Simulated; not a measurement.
# Os2La2S2O2, r2SCAN: a self-consistent calculation at fixed positions

Program: an electronic-structure code (development build), plane waves with its own PAW datasets. The cell is a known structure type with other elements put in, then strained and with its atoms displaced. It was generated, and needn't be a real material.

## Input

Lengths are in Å, energies in eV and positions fractional. Keys for the starting density, mixing and convergence are left out.

```yaml
crystal:
  lattice:
    - [1.998723, 3.380154, 0.03404]
    - [-1.925845, 3.338077, 0.049052]
    - [-0.045408, 0.145113, 11.866586]
  atoms:
    - { symbol: Os, position: [0.984295, 0.967687, 0.434034] }
    - { symbol: Os, position: [0.044697, 0.994463, 0.943123] }
    - { symbol: La, position: [0.300168, 0.358391, 0.69431] }
    - { symbol: La, position: [0.667169, 0.709539, 0.229435] }
    - { symbol: S, position: [0.680707, 0.634576, 0.545488] }
    - { symbol: S, position: [0.328235, 0.348731, 0.030649] }
    - { symbol: O, position: [0.962643, 0.007744, 0.268731] }
    - { symbol: O, position: [0.028526, 0.011676, 0.770124] }
kpoints:
  mp_grid: { grid: [5, 5, 2], shift: [0.0, 0.0, 0.5] }
magnetization:
  spin_polarized: false
scf:
  occupations: { method: gaussian, width: 0.071 }
  lower_state_search: "off"
hamiltonian:
  pseudopotentials: { kind: paw }
  xc: r2scan
basis:
  ecutwfc: 500
```

## Result

- Free energy: -38277.1228 eV per cell, -4784.6403 eV per atom (its zero depends on the PAW datasets)
- Energy extrapolated to zero smearing: -38277.1116 eV per cell
- Valence electrons: 78
- k-points at the start of the run: 25
- Spin: not polarised

Electrons near each atom are the smooth valence density's integral over a sphere (radii in Å: Os 1.40, La 1.40, S 1.32, O 0.95). The spheres may overlap, only waves up to 11 Å⁻¹ are summed, and the values aren't ionic charges.

| Atom | Electrons |
|---|---|
| Os 1 | 14.73 |
| Os 2 | 14.69 |
| La 3 | 8.32 |
| La 4 | 8.42 |
| S 5 | 5.46 |
| S 6 | 5.43 |
| O 7 | 5.87 |
| O 8 | 5.74 |

Long-wave Fourier components of the smooth valence density, as its integral over the cell times exp(-iG·r), in electrons:

| h k l | d, Å | Re | Im |
|---|---|---|---|
| 0 0 1 | 11.864 | -1.67 | -0.84 |
| 0 0 2 | 5.932 | 3.32 | 10.0 |
| 0 0 3 | 3.954 | 5.31 | 2.45 |
| 1 0 0 | 3.420 | 22.6 | -1.87 |
| 1 1 0 | 3.358 | 20.1 | 0.80 |
| 0 1 0 | 3.356 | 21.4 | 2.57 |
| 1 0 1 | 3.291 | 10.2 | -6.59 |
| 1 0 -1 | 3.282 | -10.2 | -7.14 |
| 1 1 1 | 3.252 | -0.74 | -1.40 |
| 0 1 1 | 3.246 | 8.98 | -6.43 |
| 0 1 -1 | 3.213 | -5.82 | -1.88 |
| 1 1 -1 | 3.210 | 2.05 | -2.05 |
| 1 0 2 | 2.970 | 4.66 | 14.4 |
| 0 0 4 | 2.966 | 15.2 | 15.7 |

This state isn't known to be the ground state.
